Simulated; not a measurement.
# Sr3S7Ti2, PBE: a self-consistent calculation at fixed positions

Program: an electronic-structure code (development build), plane waves with its own PAW datasets. The cell is a known structure type with other elements put in, then strained and with its atoms displaced. It was generated, and needn't be a real material.

## Input

Lengths are in Å, energies in eV and positions fractional. Keys for the starting density, mixing and convergence are left out.

```yaml
crystal:
  lattice:
    - [0.029357, 4.479494, -0.027272]
    - [4.452524, 0.029357, -0.024181]
    - [2.304199, 2.32577, -11.47166]
  atoms:
    - { symbol: Sr, position: [0.483049, 0.544834, 0.003152] }
    - { symbol: S, position: [0.003468, 0.017694, 0.005219] }
    - { symbol: Sr, position: [0.327357, 0.328132, 0.372527] }
    - { symbol: Sr, position: [0.671349, 0.694084, 0.62485] }
    - { symbol: S, position: [0.169716, 0.18124, 0.616631] }
    - { symbol: S, position: [0.787608, 0.793525, 0.384411] }
    - { symbol: S, position: [0.621841, 0.108816, 0.807628] }
    - { symbol: S, position: [0.118311, 0.623152, 0.803464] }
    - { symbol: S, position: [0.427233, 0.904639, 0.192228] }
    - { symbol: S, position: [0.892154, 0.41822, 0.193552] }
    - { symbol: Ti, position: [0.12202, 0.061188, 0.825654] }
    - { symbol: Ti, position: [0.89716, 0.87461, 0.202044] }
kpoints:
  mp_grid: { grid: [4, 4, 2], shift: [0.0, 0.0, 0.5] }
magnetization:
  spin_polarized: false
scf:
  occupations: { method: fermi_dirac }
  lower_state_search: "off"
hamiltonian:
  pseudopotentials: { kind: paw }
  xc: pbe
basis:
  ecutwfc: 420
```

## Result

- Free energy: -21961.6929 eV per cell, -1830.1411 eV per atom (its zero depends on the PAW datasets)
- Energy extrapolated to zero smearing: -21961.6769 eV per cell
- Valence electrons: 96
- k-points at the start of the run: 16
- Spin: not polarised

Electrons near each atom are the smooth valence density's integral over a sphere (radii in Å: Sr 1.40, S 1.32, Ti 1.40). The spheres may overlap, only waves up to 11 Å⁻¹ are summed, and the values aren't ionic charges.

| Atom | Electrons |
|---|---|
| Sr 1 | 8.05 |
| S 2 | 5.75 |
| Sr 3 | 8.09 |
| Sr 4 | 8.08 |
| S 5 | 5.43 |
| S 6 | 5.61 |
| S 7 | 5.61 |
| S 8 | 5.72 |
| S 9 | 5.68 |
| S 10 | 5.72 |
| Ti 11 | 12.13 |
| Ti 12 | 12.23 |

Long-wave Fourier components of the smooth valence density, as its integral over the cell times exp(-iG·r), in electrons:

| h k l | d, Å | Re | Im |
|---|---|---|---|
| 0 0 1 | 11.445 | 9.97 | -1.13 |
| 0 0 2 | 5.722 | -15.7 | 1.68 |
| 1 0 1 | 4.406 | 13.3 | -1.99 |
| 1 0 0 | 4.386 | 7.96 | -0.50 |
| 0 1 1 | 4.379 | 11.5 | 4.32 |
| 0 1 0 | 4.361 | 10.5 | 5.67 |
| 1 0 2 | 3.883 | 0.83 | -1.31 |
| 0 1 2 | 3.864 | -1.07 | -0.10 |
| 1 0 -1 | 3.842 | -3.64 | -1.98 |
| 0 1 -1 | 3.827 | -0.61 | -1.34 |
| 0 0 3 | 3.815 | -5.74 | 3.57 |
| 1 0 3 | 3.221 | -19.6 | 3.71 |
| 0 1 3 | 3.209 | -20.2 | 2.39 |
| 1 0 -2 | 3.182 | -20.0 | -2.08 |

This state isn't known to be the ground state.
